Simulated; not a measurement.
# TiO3Eu, PBE +U with spin-orbit coupling: a self-consistent calculation at fixed positions

Program: an electronic-structure code (development build), plane waves with its own PAW datasets. The cell matches entry 2310755 of the Crystallography Open Database, at 1.010 times its volume per atom.

## Input

Lengths are in Å, energies in eV and positions fractional. Keys for the starting density, mixing and convergence are left out.

```yaml
crystal:
  lattice:
    - [3.91749367, 0.0, 0.0]
    - [0.0, 3.91749367, 0.0]
    - [0.0, 0.0, 3.91749367]
  atoms:
    - { symbol: Ti, position: [0.5, 0.5, 0.5], spin: 1, spin_axis: [0.29106, -0.57032, 0.76812] }
    - { symbol: O, position: [0.5, 0.5, 0.0] }
    - { symbol: O, position: [0.0, 0.5, 0.5] }
    - { symbol: O, position: [0.5, 0.0, 0.5] }
    - { symbol: Eu, position: [0.0, 0.0, 0.0], spin: 7, spin_axis: [0.55945, -0.80335, 0.20405] }
kpoints:
  mp_grid: { grid: [5, 5, 5], shift: [0.0, 0.0, 0.0] }
magnetization:
  noncollinear: true
  spin_orbit: true
scf:
  occupations: { method: fermi_dirac }
hamiltonian:
  pseudopotentials: { kind: paw_fr }
  xc: pbe
  hubbard:
    projectors: all-electron-ortho-atomic
    sites:
      - { species: Eu, l: f, u_eff: 4.87 }
      - { species: Ti, l: d, u_eff: 4.31 }
basis:
  ecutwfc: 420
```

## Result

- Free energy: -12981.9348 eV per cell, -2596.3870 eV per atom (its zero depends on the PAW datasets)
- Energy extrapolated to zero smearing: -12981.9273 eV per cell
- Valence electrons: 47
- k-points at the start of the run: 63
- Spin: spinor wavefunctions
- Total spin moment of the cell: about (4.0, -4.0, 4.1) μB

Electrons near each atom are the smooth valence density's integral over a sphere (radii in Å: Ti 1.40, O 0.95, Eu 1.40). The spheres may overlap, only waves up to 11 Å⁻¹ are summed, and the values aren't ionic charges. The spin moments are the program's own, under a smooth weight round each atom that overlaps its neighbours', so an atom can show some of a neighbour's spin and they needn't add up to the total.

| Atom | Electrons | Spin moment (x, y, z), μB |
|---|---|---|
| Ti 1 | 11.93 | 0.03, -0.03, 0.03 |
| O 2 | 5.76 | 0.01, -0.01, 0.01 |
| O 3 | 5.76 | 0.01, -0.01, 0.01 |
| O 4 | 5.76 | 0.01, -0.01, 0.01 |
| Eu 5 | 14.85 | 3.71, -3.73, 3.80 |

Eigenvalues of the Hubbard occupation matrices (spin and orbital together):

- Ti 1 3d: 0.15 0.15 0.16 0.17 0.18 0.18 0.29 0.29 0.29 0.29
- Eu 5 4f: 0.00 0.00 0.00 0.00 0.00 0.00 0.00 0.96 0.99 0.99 0.99 0.99 1.00 1.00

Long-wave Fourier components of the smooth valence density, as its integral over the cell times exp(-iG·r), in electrons:

| h k l | d, Å | Re | Im |
|---|---|---|---|
| 0 0 1 | 3.917 | -1.72 | 0.00 |
| 0 1 0 | 3.917 | -1.72 | 0.00 |
| 1 0 0 | 3.917 | -1.72 | 0.00 |
| 0 1 1 | 2.770 | 11.5 | 0.00 |
| 0 1 -1 | 2.770 | 11.5 | 0.00 |
| 1 0 1 | 2.770 | 11.5 | 0.00 |
| 1 0 -1 | 2.770 | 11.5 | 0.00 |
| 1 1 0 | 2.770 | 11.5 | 0.00 |
| 1 -1 0 | 2.770 | 11.5 | 0.00 |
| 1 1 1 | 2.262 | 12.5 | 0.00 |
| 1 1 -1 | 2.262 | 12.5 | 0.00 |
| 1 -1 1 | 2.262 | 12.5 | 0.00 |
| 1 -1 -1 | 2.262 | 12.5 | 0.00 |
| 0 0 2 | 1.959 | 19.4 | 0.00 |

This state isn't known to be the ground state.
